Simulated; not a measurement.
# NiLiSrO2, a composed functional: a self-consistent calculation at fixed positions

Program: an electronic-structure code (development build), plane waves with its own PAW datasets. The cell is a crystal's, with a point defect. It was generated, and needn't be a real material.

## Input

Lengths are in Å, energies in eV and positions fractional. Keys for the starting density, mixing and convergence are left out.

```yaml
crystal:
  lattice:
    - [-0.01393, 3.078141, 0.067567]
    - [4.135006, -0.018762, 0.001442]
    - [2.058799, 1.419963, -5.049862]
  atoms:
    - { symbol: Ni, position: [0.988671, 0.496877, 0.003931], spin: 2.0 }
    - { symbol: Li, position: [0.232735, 0.809378, 0.39972] }
    - { symbol: Sr, position: [0.741629, 0.232415, 0.598188] }
    - { symbol: O, position: [0.398777, 0.330664, 0.288536] }
    - { symbol: O, position: [0.636586, 0.635861, 0.712871] }
kpoints:
  mp_grid: { grid: [4, 3, 2], shift: [0, 0, 0] }
magnetization:
  spin_polarized: true
scf:
  occupations: { method: gaussian, width: 0.0186 }
hamiltonian:
  pseudopotentials: { kind: paw }
  xc:
    exchange: hjs_pbesol
    correlation: pbesol
    exx: { coeff: 0.244, omega: 0.251 }
basis:
  ecutwfc: 420
```

## Result

The hybrid ran on the mesh above. Its free energy and density were then corrected to a 6×5×4 mesh, by adding the change that a PBEsol run showed between the two meshes.

- Free energy: -10651.8262 eV per cell, -2130.3652 eV per atom (its zero depends on the PAW datasets)
- Valence electrons: 43
- k-points at the start of the run: 14
- Spin: collinear
- Total spin moment of the cell: about 1.0 μB

Electrons near each atom are the smooth valence density's integral over a sphere (radii in Å: Ni 1.38, Li 1.40, Sr 1.40, O 0.95). The spheres may overlap, only waves up to 11 Å⁻¹ are summed, and the values aren't ionic charges. The spin moments are the program's own, from other spheres that don't overlap.

| Atom | Electrons | Spin moment, μB |
|---|---|---|
| Ni 1 | 17.47 | 1.03 |
| Li 2 | 3.04 | 0.00 |
| Sr 3 | 8.74 | 0.00 |
| O 4 | 5.73 | 0.05 |
| O 5 | 5.78 | 0.04 |

Long-wave Fourier components of the smooth valence density, as its integral over the cell times exp(-iG·r), in electrons:

| h k l | d, Å | Re | Im |
|---|---|---|---|
| 0 0 1 | 5.081 | 5.59 | 2.48 |
| 0 1 0 | 3.831 | -19.4 | -4.99 |
| 0 1 1 | 3.829 | -18.3 | 2.66 |
| 1 0 0 | 2.980 | 6.90 | 4.61 |
| 1 0 1 | 2.909 | 5.42 | -1.39 |
| 0 1 -1 | 2.622 | -9.08 | 2.32 |
| 0 1 2 | 2.619 | -10.2 | 0.46 |
| 0 0 2 | 2.540 | 7.22 | -2.51 |
| 1 -1 0 | 2.479 | -9.91 | -2.81 |
| 1 1 1 | 2.457 | -9.26 | 0.09 |
| 1 0 -1 | 2.328 | 20.8 | -0.65 |
| 1 -1 -1 | 2.259 | -7.62 | 0.52 |
| 1 1 0 | 2.243 | -7.97 | -0.98 |
| 1 0 2 | 2.229 | 22.6 | 0.20 |

This state isn't known to be the ground state.
